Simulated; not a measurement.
# P2O6Ba5B2, PBE: a self-consistent calculation at fixed positions

Program: an electronic-structure code (development build), plane waves with its own PAW datasets. The cell is a crystal's, with a point defect. It was generated, and needn't be a real material.

## Input

Lengths are in Å, energies in eV and positions fractional. Keys for the starting density, mixing and convergence are left out.

```yaml
crystal:
  lattice:
    - [5.356693, 0.030563, 0.031743]
    - [-2.651878, 4.927087, -0.02182]
    - [0.078129, -0.016905, 13.74245]
  atoms:
    - { symbol: P, position: [0.991732, 0.024879, 0.008114] }
    - { symbol: P, position: [0.97544, 0.989238, 0.505977] }
    - { symbol: O, position: [0.517919, 0.050532, 0.246048] }
    - { symbol: O, position: [0.47266, 0.523628, 0.755516] }
    - { symbol: O, position: [0.968112, 0.487806, 0.252739] }
    - { symbol: O, position: [0.451344, 0.946964, 0.756165] }
    - { symbol: O, position: [0.510335, 0.47564, 0.241961] }
    - { symbol: O, position: [0.078178, 0.5228, 0.750686] }
    - { symbol: Ba, position: [0.356332, 0.683211, 0.097597] }
    - { symbol: Ba, position: [0.653419, 0.343935, 0.598876] }
    - { symbol: Ba, position: [0.309825, 0.649578, 0.407052] }
    - { symbol: Ba, position: [0.685777, 0.349391, 0.906793] }
    - { symbol: B, position: [0.354055, 0.657043, 0.743749] }
    - { symbol: B, position: [0.675635, 0.342801, 0.248849] }
    - { symbol: Ba, position: [0.00435, 0.985861, 0.255952] }
kpoints:
  mp_grid: { grid: [4, 4, 2], shift: [0.0, 0.0, 0.0] }
magnetization:
  spin_polarized: true
scf:
  occupations: { method: fermi_dirac }
hamiltonian:
  pseudopotentials: { kind: paw }
  xc: pbe
total_charge: 1
basis:
  ecutwfc: 420
```

## Result

- Free energy: -34994.6823 eV per cell, -2332.9788 eV per atom (its zero depends on the PAW datasets)
- Energy extrapolated to zero smearing: -34994.5850 eV per cell
- Valence electrons: 101
- k-points at the start of the run: 20
- Spin: collinear
- Total spin moment of the cell: about 2.8 μB

Electrons near each atom are the smooth valence density's integral over a sphere (radii in Å: P 1.39, O 0.95, Ba 1.40, B 1.15). The spheres may overlap, only waves up to 11 Å⁻¹ are summed, and the values aren't ionic charges. The spin moments are the program's own, from other spheres that don't overlap.

| Atom | Electrons | Spin moment, μB |
|---|---|---|
| P 1 | 4.17 | 0.66 |
| P 2 | 4.17 | 0.59 |
| O 3 | 5.78 | 0.00 |
| O 4 | 5.95 | 0.10 |
| O 5 | 5.83 | 0.00 |
| O 6 | 5.61 | 0.29 |
| O 7 | 5.81 | 0.00 |
| O 8 | 5.76 | 0.26 |
| Ba 9 | 7.35 | 0.01 |
| Ba 10 | 7.29 | 0.01 |
| Ba 11 | 7.32 | 0.01 |
| Ba 12 | 7.29 | 0.01 |
| B 13 | 6.24 | -0.01 |
| B 14 | 4.94 | 0.00 |
| Ba 15 | 7.39 | 0.03 |

Long-wave Fourier components of the smooth valence density, as its integral over the cell times exp(-iG·r), in electrons:

| h k l | d, Å | Re | Im |
|---|---|---|---|
| 0 0 1 | 13.742 | 0.41 | -9.27 |
| 0 0 2 | 6.871 | -27.9 | -0.57 |
| 0 1 0 | 4.942 | -13.5 | 1.17 |
| 1 0 0 | 4.731 | -12.2 | -2.19 |
| 1 -1 0 | 4.688 | -10.8 | 0.88 |
| 0 1 -1 | 4.654 | -2.05 | 6.16 |
| 0 1 1 | 4.647 | 2.90 | -6.92 |
| 0 0 3 | 4.581 | -1.33 | 5.61 |
| 1 0 1 | 4.486 | -2.75 | -5.38 |
| 1 0 -1 | 4.461 | -0.13 | 7.28 |
| 1 -1 1 | 4.452 | 0.48 | -4.28 |
| 1 -1 -1 | 4.421 | -1.41 | 5.73 |
| 0 1 -2 | 4.017 | 9.25 | -0.08 |
| 0 1 2 | 4.007 | 9.39 | -1.77 |

This state isn't known to be the ground state.
